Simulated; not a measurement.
# HSiK2, r2SCAN: a self-consistent calculation at fixed positions

Program: an electronic-structure code (development build), plane waves with its own PAW datasets. The cell is a crystal's, with a point defect. It was generated, and needn't be a real material.

## Input

Lengths are in Å, energies in eV and positions fractional. Keys for the starting density, mixing and convergence are left out.

```yaml
crystal:
  lattice:
    - [-2.7506, 5.517086, 2.788804]
    - [2.750594, 0.008411, 2.771975]
    - [2.759348, 2.763088, -0.000342]
  atoms:
    - { symbol: H, position: [0.99553, 0.017723, 0.939887] }
    - { symbol: Si, position: [0.474363, 0.460383, 0.073775] }
    - { symbol: K, position: [0.263344, 0.780353, 0.448923] }
    - { symbol: K, position: [0.760953, 0.232909, 0.500676] }
kpoints:
  mp_grid: { grid: [3, 5, 6], shift: [0.5, 0.0, 0.5] }
magnetization:
  spin_polarized: false
scf:
  occupations: { method: gaussian, width: 0.2258 }
  lower_state_search: "off"
hamiltonian:
  pseudopotentials: { kind: paw }
  xc: r2scan
basis:
  ecutwfc: 500
```

## Result

- Free energy: -3735.1910 eV per cell, -933.7978 eV per atom (its zero depends on the PAW datasets)
- Energy extrapolated to zero smearing: -3735.1444 eV per cell
- Valence electrons: 23
- k-points at the start of the run: 45
- Spin: not polarised

Electrons near each atom are the smooth valence density's integral over a sphere (radii in Å: H 0.66, Si 1.40, K 1.40). The spheres may overlap, only waves up to 11 Å⁻¹ are summed, and the values aren't ionic charges.

| Atom | Electrons |
|---|---|
| H 1 | 0.61 |
| Si 2 | 3.10 |
| K 3 | 8.11 |
| K 4 | 7.97 |

Long-wave Fourier components of the smooth valence density, as its integral over the cell times exp(-iG·r), in electrons:

| h k l | d, Å | Re | Im |
|---|---|---|---|
| 1 0 0 | 6.388 | -2.11 | -0.47 |
| 0 1 0 | 3.337 | 1.19 | -0.59 |
| 1 0 1 | 3.330 | -2.10 | 0.60 |
| 0 1 1 | 3.326 | -0.31 | 0.62 |
| 0 0 1 | 3.194 | -8.45 | -1.89 |
| 1 1 1 | 3.194 | -8.55 | -0.23 |
| 2 0 0 | 3.194 | -8.46 | 2.04 |
| 1 -1 0 | 3.181 | -8.41 | 0.39 |
| 1 1 0 | 2.776 | 10.7 | -0.76 |
| 2 0 1 | 2.759 | 10.6 | 0.28 |
| 1 -1 -1 | 2.755 | 10.6 | -1.63 |
| 2 1 1 | 2.542 | 0.10 | 0.12 |
| 1 0 -1 | 2.542 | 1.55 | -0.86 |
| 2 -1 0 | 2.525 | -0.97 | 0.17 |

This state isn't known to be the ground state.
